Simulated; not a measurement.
# V2Te2, PBEsol: a self-consistent calculation at fixed positions

Program: an electronic-structure code (development build), plane waves with its own PAW datasets. The cell matches entry 9008924 of the Crystallography Open Database, at 1.044 times its volume per atom.

## Input

Lengths are in Å, energies in eV and positions fractional. Keys for the starting density, mixing and convergence are left out.

```yaml
crystal:
  lattice:
    - [1.999187, 3.462692, 0.0]
    - [-1.999187, 3.462692, 0.0]
    - [0.0, 0.0, 6.213608]
  atoms:
    - { symbol: V, position: [0.0, 0.0, 0.0] }
    - { symbol: V, position: [0.0, 0.0, 0.5] }
    - { symbol: Te, position: [0.33333, 0.33334, 0.25] }
    - { symbol: Te, position: [0.66666, 0.66667, 0.75] }
kpoints:
  mp_grid: { grid: [5, 5, 3], shift: [0.0, 0.0, 0.0] }
magnetization:
  spin_polarized: false
scf:
  occupations: { method: cold, width: 0.0591 }
  lower_state_search: "off"
hamiltonian:
  pseudopotentials: { kind: paw }
  xc: pbesol
basis:
  ecutwfc: 420
```

## Result

- Free energy: -19573.2575 eV per cell, -4893.3144 eV per atom (its zero depends on the PAW datasets)
- Energy extrapolated to zero smearing: -19573.2545 eV per cell
- Valence electrons: 58
- k-points at the start of the run: 10
- Spin: not polarised

Electrons near each atom are the smooth valence density's integral over a sphere (radii in Å: V 1.40, Te 1.40). The spheres may overlap, only waves up to 11 Å⁻¹ are summed, and the values aren't ionic charges.

| Atom | Electrons |
|---|---|
| V 1 | 12.06 |
| V 2 | 12.06 |
| Te 3 | 14.25 |
| Te 4 | 14.25 |

Long-wave Fourier components of the smooth valence density, as its integral over the cell times exp(-iG·r), in electrons:

| h k l | d, Å | Re | Im |
|---|---|---|---|
| 1 0 0 | 3.463 | 7.82 | 0.00 |
| 0 1 0 | 3.463 | 7.82 | 0.00 |
| 1 1 0 | 3.463 | 7.82 | 0.00 |
| 0 0 2 | 3.107 | -2.32 | 0.00 |
| 0 1 1 | 3.025 | -16.3 | 0.00 |
| 0 1 -1 | 3.025 | 16.3 | 0.00 |
| 1 0 1 | 3.025 | -16.3 | 0.00 |
| 1 0 -1 | 3.025 | 16.3 | 0.00 |
| 1 1 1 | 3.025 | 16.3 | 0.00 |
| 1 1 -1 | 3.025 | -16.3 | 0.00 |
| 0 1 2 | 2.312 | 20.4 | 0.00 |
| 0 1 -2 | 2.312 | 20.4 | 0.00 |
| 1 0 2 | 2.312 | 20.4 | 0.00 |
| 1 0 -2 | 2.312 | 20.4 | 0.00 |

This state isn't known to be the ground state.
